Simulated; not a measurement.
# Sn, PBE0: a self-consistent calculation at fixed positions

Program: an electronic-structure code (development build), plane waves with its own PAW datasets. The cell is a known structure type with other elements put in, then strained and with its atoms displaced. It was generated, and needn't be a real material.

## Input

Lengths are in Å, energies in eV and positions fractional. Keys for the starting density, mixing and convergence are left out.

```yaml
crystal:
  lattice:
    - [-1.963416, 1.984228, 1.627792]
    - [1.957846, -1.975746, 1.610757]
    - [1.987824, 2.000153, -1.61751]
  atoms:
    - { symbol: Sn, position: [0.136443, 0.090194, 0.065334] }
kpoints:
  mp_grid: { grid: [4, 4, 4], shift: [0, 0, 0] }
magnetization:
  spin_polarized: false
scf:
  occupations: { method: fermi_dirac }
hamiltonian:
  pseudopotentials: { kind: paw }
  xc: pbe0
basis:
  ecutwfc: 420
```

## Result

The hybrid ran on the mesh above. Its free energy and density were then corrected to a 7×7×6 mesh, by adding the change that a PBE run showed between the two meshes.

- Free energy: -6027.3876 eV per cell, -6027.3876 eV per atom (its zero depends on the PAW datasets)
- Valence electrons: 14
- k-points at the start of the run: 36
- Spin: not polarised

Electrons near each atom are the smooth valence density's integral over a sphere (radii in Å: Sn 1.40). The spheres may overlap, only waves up to 11 Å⁻¹ are summed, and the values aren't ionic charges.

| Atom | Electrons |
|---|---|
| Sn 1 | 12.16 |

Long-wave Fourier components of the smooth valence density, as its integral over the cell times exp(-iG·r), in electrons:

| h k l | d, Å | Re | Im |
|---|---|---|---|
| 0 0 1 | 2.821 | 7.04 | -3.06 |
| 1 -1 0 | 2.786 | 7.24 | -2.17 |
| 1 0 0 | 2.519 | 4.49 | -5.19 |
| 1 0 -1 | 2.507 | 6.16 | -2.95 |
| 0 1 -1 | 2.507 | 6.74 | -1.06 |
| 0 1 0 | 2.499 | 5.74 | -3.66 |
| 1 -1 1 | 1.992 | 3.95 | -3.34 |
| 1 -1 -1 | 1.973 | 5.06 | 0.61 |
| 1 1 -1 | 1.619 | 2.01 | -3.23 |
| 1 0 1 | 1.567 | 1.07 | -3.43 |
| 0 1 -2 | 1.563 | 3.46 | 0.90 |
| 1 0 -2 | 1.558 | 3.55 | -0.13 |
| 0 1 1 | 1.557 | 1.99 | -2.95 |
| 2 -1 0 | 1.557 | 1.46 | -3.23 |

This state isn't known to be the ground state.
